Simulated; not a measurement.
# Cu2S2Fe2O2, r2SCAN: a self-consistent calculation at fixed positions

Program: an electronic-structure code (development build), plane waves with its own PAW datasets. The cell is strained, with displaced atoms. It was generated, and needn't be a real material.

## Input

Lengths are in Å, energies in eV and positions fractional. Keys for the starting density, mixing and convergence are left out.

```yaml
crystal:
  lattice:
    - [3.923089, 0.096496, 0.086242]
    - [0.096496, 3.949958, 0.074872]
    - [0.195077, 0.169358, 8.664401]
  atoms:
    - { symbol: Cu, position: [0.752316, 0.184288, 0.49839] }
    - { symbol: Cu, position: [0.231829, 0.774481, 0.484259] }
    - { symbol: S, position: [0.214844, 0.264688, 0.342601] }
    - { symbol: S, position: [0.74873, 0.776072, 0.656085] }
    - { symbol: Fe, position: [0.188453, 0.817552, 0.014096] }
    - { symbol: Fe, position: [0.768226, 0.2654, 0.015635] }
    - { symbol: O, position: [0.309038, 0.165499, 0.901377] }
    - { symbol: O, position: [0.841878, 0.740249, 0.086762] }
kpoints:
  mp_grid: { grid: [5, 5, 2], shift: [0.0, 0.5, 0.0] }
magnetization:
  spin_polarized: false
scf:
  occupations: { method: fermi_dirac }
  lower_state_search: "off"
hamiltonian:
  pseudopotentials: { kind: paw }
  xc: r2scan
basis:
  ecutwfc: 500
```

## Result

- Free energy: -25175.6002 eV per cell, -3146.9500 eV per atom (its zero depends on the PAW datasets)
- Energy extrapolated to zero smearing: -25175.4205 eV per cell
- Valence electrons: 94
- k-points at the start of the run: 26
- Spin: not polarised

Electrons near each atom are the smooth valence density's integral over a sphere (radii in Å: Cu 1.40, S 1.32, Fe 1.40, O 0.95). The spheres may overlap, only waves up to 11 Å⁻¹ are summed, and the values aren't ionic charges.

| Atom | Electrons |
|---|---|
| Cu 1 | 18.82 |
| Cu 2 | 18.63 |
| S 3 | 5.35 |
| S 4 | 5.34 |
| Fe 5 | 17.47 |
| Fe 6 | 15.37 |
| O 7 | 5.59 |
| O 8 | 5.89 |

Long-wave Fourier components of the smooth valence density, as its integral over the cell times exp(-iG·r), in electrons:

| h k l | d, Å | Re | Im |
|---|---|---|---|
| 0 0 1 | 8.654 | -2.59 | -4.43 |
| 0 0 2 | 4.327 | 59.5 | -1.03 |
| 0 1 0 | 3.944 | 15.6 | 0.64 |
| 1 0 0 | 3.917 | 10.2 | 0.53 |
| 0 1 1 | 3.640 | -2.58 | 0.20 |
| 1 0 1 | 3.627 | 2.58 | -3.42 |
| 0 1 -1 | 3.540 | -3.79 | -3.05 |
| 1 0 -1 | 3.512 | 6.34 | 4.06 |
| 0 1 2 | 2.970 | 21.3 | 2.31 |
| 1 0 2 | 2.968 | 22.4 | -2.22 |
| 0 0 3 | 2.885 | -3.40 | -10.8 |
| 0 1 -2 | 2.863 | 3.18 | -0.95 |
| 1 1 0 | 2.848 | 36.5 | 3.72 |
| 1 0 -2 | 2.843 | -6.39 | 5.14 |

This state isn't known to be the ground state.
